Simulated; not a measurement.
# Si4Gd2, PBEsol with spin-orbit coupling: a self-consistent calculation at fixed positions

Program: an electronic-structure code (development build), plane waves with its own PAW datasets. The cell is a known structure type with other elements put in, at an estimated volume. It was generated, and needn't be a real material.

## Input

Lengths are in Å, energies in eV and positions fractional. Keys for the starting density, mixing and convergence are left out.

```yaml
crystal:
  lattice:
    - [3.88694, 0.0, 0.0]
    - [-3.88694, 6.732386, 0.0]
    - [0.0, 0.0, 4.196245]
  atoms:
    - { symbol: Si, position: [0.3333, 0.33335, 0.5] }
    - { symbol: Si, position: [0.3333, 0.83335, 0.5] }
    - { symbol: Si, position: [0.6666, 0.16665, 0.5] }
    - { symbol: Si, position: [0.6666, 0.66665, 0.5] }
    - { symbol: Gd, position: [0.0, 0.0, 0.0], spin: 7, spin_axis: [1.0, 0.0, 0.0] }
    - { symbol: Gd, position: [0.0, 0.5, 0.0], spin: 7, spin_axis: [1.0, 0.0, 0.0] }
kpoints:
  mp_grid: { grid: [5, 3, 4], shift: [0.5, 0.5, 0.5] }
magnetization:
  noncollinear: true
  spin_orbit: true
scf:
  occupations: { method: fermi_dirac, width: 0.041 }
hamiltonian:
  pseudopotentials: { kind: paw_fr }
  xc: pbesol
basis:
  ecutwfc: 420
```

## Result

- Free energy: -20965.3500 eV per cell, -3494.2250 eV per atom (its zero depends on the PAW datasets)
- Energy extrapolated to zero smearing: -20965.3395 eV per cell
- Valence electrons: 52
- k-points at the start of the run: 32
- Spin: spinor wavefunctions
- Total spin moment of the cell: about (2.1, 12.8, 0.0) μB

Electrons near each atom are the smooth valence density's integral over a sphere (radii in Å: Si 1.40, Gd 1.40). The spheres may overlap, only waves up to 11 Å⁻¹ are summed, and the values aren't ionic charges. The spin moments are the program's own, under a smooth weight round each atom that overlaps its neighbours', so an atom can show some of a neighbour's spin and they needn't add up to the total.

| Atom | Electrons | Spin moment (x, y, z), μB |
|---|---|---|
| Si 1 | 3.85 | -0.01, -0.08, 0.00 |
| Si 2 | 3.85 | -0.01, -0.08, 0.00 |
| Si 3 | 3.85 | -0.01, -0.08, 0.00 |
| Si 4 | 3.85 | -0.01, -0.08, 0.00 |
| Gd 5 | 15.84 | 1.03, 6.37, 0.00 |
| Gd 6 | 15.84 | 1.03, 6.37, 0.00 |

Long-wave Fourier components of the smooth valence density, as its integral over the cell times exp(-iG·r), in electrons:

| h k l | d, Å | Re | Im |
|---|---|---|---|
| 0 0 1 | 4.196 | 17.9 | 0.00 |
| 0 2 0 | 3.366 | 20.0 | 0.00 |
| 1 0 0 | 3.366 | 19.9 | 0.00 |
| 1 -2 0 | 3.366 | 19.9 | 0.00 |
| 0 2 1 | 2.626 | 19.7 | 0.00 |
| 0 2 -1 | 2.626 | 19.7 | 0.00 |
| 1 0 1 | 2.626 | 19.7 | 0.00 |
| 1 0 -1 | 2.626 | 19.7 | 0.00 |
| 1 -2 1 | 2.626 | 19.7 | 0.00 |
| 1 -2 -1 | 2.626 | 19.7 | 0.00 |
| 0 0 2 | 2.098 | 14.4 | 0.00 |
| 1 2 0 | 1.944 | 12.3 | 0.00 |
| 1 -4 0 | 1.944 | 12.3 | 0.00 |
| 2 -2 0 | 1.944 | 12.3 | 0.00 |

This state isn't known to be the ground state.
